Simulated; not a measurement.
# La2Co2AlC, PBE: a self-consistent calculation at fixed positions

Program: an electronic-structure code (development build), plane waves with its own PAW datasets. The cell is a slab in vacuum. It was generated, and needn't be a real material.

## Input

Lengths are in Å, energies in eV and positions fractional. Keys for the starting density, mixing and convergence are left out.

```yaml
crystal:
  lattice:
    - [4.254187, 0.0, 0.0]
    - [2.132781, 5.584912, 0.0]
    - [0.0, 0.0, 13.567055]
  atoms:
    - { symbol: La, position: [0.496615, 0.596063, 0.22717] }
    - { symbol: La, position: [0.282447, 0.08605, 0.084734] }
    - { symbol: Co, position: [0.695577, 0.024809, 0.258023] }
    - { symbol: Co, position: [0.015013, 0.695359, 0.036691] }
    - { symbol: Al, position: [0.20348, 0.19762, 0.33983] }
    - { symbol: C, position: [0.902157, 0.863496, 0.161062] }
kpoints:
  mp_grid: { grid: [5, 3, 1], shift: [0.5, 0.5, 0.0] }
magnetization:
  spin_polarized: false
scf:
  occupations: { method: fermi_dirac }
  lower_state_search: "off"
hamiltonian:
  pseudopotentials: { kind: paw }
  xc: pbe
basis:
  ecutwfc: 420
```

## Result

- Free energy: -23537.5579 eV per cell, -3922.9263 eV per atom (its zero depends on the PAW datasets)
- Energy extrapolated to zero smearing: -23537.4420 eV per cell
- Valence electrons: 63
- k-points at the start of the run: 8
- Spin: not polarised

Electrons near each atom are the smooth valence density's integral over a sphere (radii in Å: La 1.40, Co 1.39, Al 1.40, C 1.06). The spheres may overlap, only waves up to 11 Å⁻¹ are summed, and the values aren't ionic charges.

| Atom | Electrons |
|---|---|
| La 1 | 8.19 |
| La 2 | 8.22 |
| Co 3 | 17.22 |
| Co 4 | 16.45 |
| Al 5 | 1.91 |
| C 6 | 3.96 |

Long-wave Fourier components of the smooth valence density, as its integral over the cell times exp(-iG·r), in electrons:

| h k l | d, Å | Re | Im |
|---|---|---|---|
| 0 0 1 | 13.567 | 26.4 | -41.7 |
| 0 0 2 | 6.784 | -8.36 | -17.0 |
| 0 1 0 | 5.585 | 13.3 | 13.5 |
| 0 1 1 | 5.164 | 3.63 | 0.23 |
| 0 1 -1 | 5.164 | -4.22 | 27.2 |
| 0 0 3 | 4.522 | 8.67 | 3.99 |
| 0 1 2 | 4.312 | -4.36 | 7.94 |
| 0 1 -2 | 4.312 | -20.0 | 10.3 |
| 1 1 0 | 3.977 | -5.79 | 22.5 |
| 1 0 0 | 3.974 | 4.91 | 6.94 |
| 1 1 1 | 3.816 | 8.61 | 11.5 |
| 1 1 -1 | 3.816 | -18.9 | 8.98 |
| 1 0 1 | 3.814 | 23.5 | 0.06 |
| 1 0 -1 | 3.814 | 2.52 | -10.8 |

This state isn't known to be the ground state.
